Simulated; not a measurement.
# TmN2, RPBE: a self-consistent calculation at fixed positions

Program: an electronic-structure code (development build), plane waves with its own PAW datasets. The cell is a known structure type with other elements put in, then strained and with its atoms displaced. It was generated, and needn't be a real material.

## Input

Lengths are in Å, energies in eV and positions fractional. Keys for the starting density, mixing and convergence are left out.

```yaml
crystal:
  lattice:
    - [-0.007189, 2.611564, 2.579705]
    - [2.604846, -0.023492, 2.596007]
    - [2.59352, 2.61654, -0.012165]
  atoms:
    - { symbol: Tm, position: [0.030793, 0.938859, 0.009162] }
    - { symbol: "N", position: [0.277339, 0.294443, 0.23294] }
    - { symbol: "N", position: [0.757659, 0.766565, 0.761968] }
kpoints:
  mp_grid: { grid: [6, 6, 6], shift: [0.0, 0.5, 0.0] }
magnetization:
  spin_polarized: true
scf:
  occupations: { method: fermi_dirac }
hamiltonian:
  pseudopotentials: { kind: paw }
  xc: rpbe
basis:
  ecutwfc: 420
```

## Result

- Free energy: -13692.5366 eV per cell, -4564.1789 eV per atom (its zero depends on the PAW datasets)
- Energy extrapolated to zero smearing: -13692.4540 eV per cell
- Valence electrons: 33
- k-points at the start of the run: 108
- Spin: collinear
- Total spin moment of the cell: about 1.4 μB

Electrons near each atom are the smooth valence density's integral over a sphere (radii in Å: Tm 1.40, N 1.02). The spheres may overlap, only waves up to 11 Å⁻¹ are summed, and the values aren't ionic charges. The spin moments are the program's own, from other spheres that don't overlap.

| Atom | Electrons | Spin moment, μB |
|---|---|---|
| Tm 1 | 21.56 | 1.47 |
| N 2 | 4.73 | -0.02 |
| N 3 | 4.70 | -0.05 |

Long-wave Fourier components of the smooth valence density, as its integral over the cell times exp(-iG·r), in electrons:

| h k l | d, Å | Re | Im |
|---|---|---|---|
| 0 1 0 | 3.030 | 14.0 | 6.06 |
| 0 0 1 | 3.013 | 16.3 | -0.90 |
| 1 0 0 | 3.005 | 15.0 | -2.98 |
| 1 1 1 | 2.994 | 15.9 | 1.99 |
| 1 0 1 | 2.626 | 8.01 | -3.03 |
| 0 1 1 | 2.603 | 7.73 | 5.66 |
| 1 1 0 | 2.594 | 8.44 | 4.47 |
| 0 1 -1 | 1.855 | 12.9 | 3.78 |
| 1 -1 0 | 1.855 | 12.3 | -5.43 |
| 1 1 2 | 1.842 | 13.8 | -0.14 |
| 1 2 1 | 1.839 | 12.1 | 3.55 |
| 1 0 -1 | 1.836 | 13.7 | -1.84 |
| 2 1 1 | 1.835 | 13.5 | -1.96 |
| 1 -1 1 | 1.588 | 7.28 | -5.01 |

This state isn't known to be the ground state. An open f shell has many self-consistent states, and a run often ends in a higher one.
